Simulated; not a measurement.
# TlY, r2SCAN: a self-consistent calculation at fixed positions

Program: an electronic-structure code (development build), plane waves with its own PAW datasets. The cell is a known structure type with other elements put in, at an estimated volume. It was generated, and needn't be a real material.

## Input

Lengths are in Å, energies in eV and positions fractional. Keys for the starting density, mixing and convergence are left out.

```yaml
crystal:
  lattice:
    - [4.217114, 0.0, 0.0]
    - [0.0, 4.217114, 0.0]
    - [0.0, 0.0, 4.217114]
  atoms:
    - { symbol: Tl, position: [0.0, 0.0, 0.0] }
    - { symbol: "Y", position: [0.5, 0.5, 0.5] }
kpoints:
  mp_grid: { grid: [4, 4, 4], shift: [0.5, 0.5, 0.5] }
magnetization:
  spin_polarized: false
scf:
  occupations: { method: fermi_dirac, width: 0.059 }
  lower_state_search: "off"
hamiltonian:
  pseudopotentials: { kind: paw }
  xc: r2scan
basis:
  ecutwfc: 500
```

## Result

- Free energy: -15318.3757 eV per cell, -7659.1879 eV per atom (its zero depends on the PAW datasets)
- Energy extrapolated to zero smearing: -15318.3547 eV per cell
- Valence electrons: 24
- k-points at the start of the run: 4
- Spin: not polarised

Electrons near each atom are the smooth valence density's integral over a sphere (radii in Å: Tl 1.40, Y 1.40). The spheres may overlap, only waves up to 11 Å⁻¹ are summed, and the values aren't ionic charges.

| Atom | Electrons |
|---|---|
| Tl 1 | 11.24 |
| Y 2 | 8.60 |

Long-wave Fourier components of the smooth valence density, as its integral over the cell times exp(-iG·r), in electrons:

| h k l | d, Å | Re | Im |
|---|---|---|---|
| 0 0 1 | 4.217 | 2.26 | 0.00 |
| 0 1 0 | 4.217 | 2.26 | 0.00 |
| 1 0 0 | 4.217 | 2.26 | 0.00 |
| 0 1 1 | 2.982 | 11.9 | 0.00 |
| 0 1 -1 | 2.982 | 11.9 | 0.00 |
| 1 0 1 | 2.982 | 11.9 | 0.00 |
| 1 0 -1 | 2.982 | 11.9 | 0.00 |
| 1 1 0 | 2.982 | 11.9 | 0.00 |
| 1 -1 0 | 2.982 | 11.9 | 0.00 |
| 1 1 1 | 2.435 | 1.22 | 0.00 |
| 1 1 -1 | 2.435 | 1.22 | 0.00 |
| 1 -1 1 | 2.435 | 1.22 | 0.00 |
| 1 -1 -1 | 2.435 | 1.22 | 0.00 |
| 0 0 2 | 2.109 | 7.46 | 0.00 |

This state isn't known to be the ground state.
